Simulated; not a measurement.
# Al4O6, a composed functional: a self-consistent calculation at fixed positions

Program: an electronic-structure code (development build), plane waves with its own PAW datasets. The cell matches entry 2101054 of the Crystallography Open Database, at 0.994 times its volume per atom.

## Input

Lengths are in Å, energies in eV and positions fractional. Keys for the starting density, mixing and convergence are left out.

```yaml
crystal:
  lattice:
    - [2.37188751, 1.3694083, 4.3180227]
    - [-2.37188751, 1.3694083, 4.3180227]
    - [0.0, -2.73881661, 4.3180227]
  atoms:
    - { symbol: Al, position: [0.35221, 0.35221, 0.35221] }
    - { symbol: Al, position: [0.14779, 0.14779, 0.14779] }
    - { symbol: Al, position: [0.64779, 0.64779, 0.64779] }
    - { symbol: Al, position: [0.85221, 0.85221, 0.85221] }
    - { symbol: O, position: [0.94376, 0.55624, 0.25] }
    - { symbol: O, position: [0.25, 0.94376, 0.55624] }
    - { symbol: O, position: [0.55624, 0.25, 0.94376] }
    - { symbol: O, position: [0.05624, 0.44376, 0.75] }
    - { symbol: O, position: [0.75, 0.05624, 0.44376] }
    - { symbol: O, position: [0.44376, 0.75, 0.05624] }
kpoints:
  mp_grid: { grid: [5, 5, 5], shift: [0.5, 0.5, 0.5] }
magnetization:
  spin_polarized: false
scf:
  occupations: { method: fermi_dirac, width: 0.0225 }
  lower_state_search: "off"
hamiltonian:
  pseudopotentials: { kind: paw }
  xc: { exchange: { b88: 0.68, rpbe: 0.32 }, correlation: pbe }
total_charge: 2
basis:
  ecutwfc: 420
```

## Result

- Free energy: -5602.8640 eV per cell, -560.2864 eV per atom (its zero depends on the PAW datasets)
- Energy extrapolated to zero smearing: -5602.8546 eV per cell
- Valence electrons: 46
- k-points at the start of the run: 19
- Spin: not polarised

Electrons near each atom are the smooth valence density's integral over a sphere (radii in Å: Al 1.40, O 0.95). The spheres may overlap, only waves up to 11 Å⁻¹ are summed, and the values aren't ionic charges.

| Atom | Electrons |
|---|---|
| Al 1 | 3.75 |
| Al 2 | 3.75 |
| Al 3 | 3.75 |
| Al 4 | 3.75 |
| O 5 | 5.76 |
| O 6 | 5.76 |
| O 7 | 5.76 |
| O 8 | 5.76 |
| O 9 | 5.76 |
| O 10 | 5.76 |

Long-wave Fourier components of the smooth valence density, as its integral over the cell times exp(-iG·r), in electrons:

| h k l | d, Å | Re | Im |
|---|---|---|---|
| 1 0 1 | 3.469 | -3.81 | 0.00 |
| 0 1 1 | 3.469 | -3.81 | 0.00 |
| 1 1 0 | 3.469 | -3.81 | 0.00 |
| 1 1 2 | 2.543 | 1.86 | 0.00 |
| 2 1 1 | 2.543 | 1.86 | 0.00 |
| 1 2 1 | 2.543 | 1.86 | 0.00 |
| 0 1 -1 | 2.372 | -10.5 | 0.00 |
| 1 0 -1 | 2.372 | -10.5 | 0.00 |
| 1 -1 0 | 2.372 | -10.5 | 0.00 |
| 2 2 2 | 2.159 | -20.2 | 0.00 |
| 1 0 2 | 2.079 | -16.2 | 0.00 |
| 0 1 2 | 2.079 | 16.2 | 0.00 |
| 2 0 1 | 2.079 | 16.2 | 0.00 |
| 2 1 0 | 2.079 | -16.2 | 0.00 |

This state isn't known to be the ground state.
